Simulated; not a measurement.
# PrPb, r2SCAN: a self-consistent calculation at fixed positions

Program: an electronic-structure code (development build), plane waves with its own PAW datasets. The cell is a known structure type with other elements put in, at an estimated volume. It was generated, and needn't be a real material.

## Input

Lengths are in Å, energies in eV and positions fractional. Keys for the starting density, mixing and convergence are left out.

```yaml
crystal:
  lattice:
    - [0.0, 3.139777, 3.139777]
    - [3.139777, 0.0, 3.139777]
    - [3.139777, 3.139777, 0.0]
  atoms:
    - { symbol: Pr, position: [0.0, 0.0, 0.0] }
    - { symbol: Pb, position: [0.5, 0.5, 0.5] }
kpoints:
  mp_grid: { grid: [5, 5, 5], shift: [0.0, 0.0, 0.0] }
magnetization:
  spin_polarized: false
scf:
  occupations: { method: fermi_dirac }
  lower_state_search: "off"
hamiltonian:
  pseudopotentials: { kind: paw }
  xc: r2scan
basis:
  ecutwfc: 500
```

## Result

- Free energy: -18869.2432 eV per cell, -9434.6216 eV per atom (its zero depends on the PAW datasets)
- Energy extrapolated to zero smearing: -18869.0974 eV per cell
- Valence electrons: 27
- k-points at the start of the run: 10
- Spin: not polarised

Electrons near each atom are the smooth valence density's integral over a sphere (radii in Å: Pr 1.40, Pb 1.40). The spheres may overlap, only waves up to 11 Å⁻¹ are summed, and the values aren't ionic charges.

| Atom | Electrons |
|---|---|
| Pr 1 | 10.39 |
| Pb 2 | 12.32 |

Long-wave Fourier components of the smooth valence density, as its integral over the cell times exp(-iG·r), in electrons:

| h k l | d, Å | Re | Im |
|---|---|---|---|
| 0 0 1 | 3.626 | -2.01 | 0.00 |
| 0 1 0 | 3.626 | -2.01 | 0.00 |
| 1 0 0 | 3.626 | -2.01 | 0.00 |
| 1 1 1 | 3.626 | -2.01 | 0.00 |
| 0 1 1 | 3.140 | 13.7 | 0.00 |
| 1 0 1 | 3.140 | 13.7 | 0.00 |
| 1 1 0 | 3.140 | 13.7 | 0.00 |
| 0 1 -1 | 2.220 | 8.22 | 0.00 |
| 1 0 -1 | 2.220 | 8.22 | 0.00 |
| 1 1 2 | 2.220 | 8.22 | 0.00 |
| 1 2 1 | 2.220 | 8.22 | 0.00 |
| 1 -1 0 | 2.220 | 8.22 | 0.00 |
| 2 1 1 | 2.220 | 8.22 | 0.00 |
| 1 1 -1 | 1.893 | -1.74 | 0.00 |

This state isn't known to be the ground state.
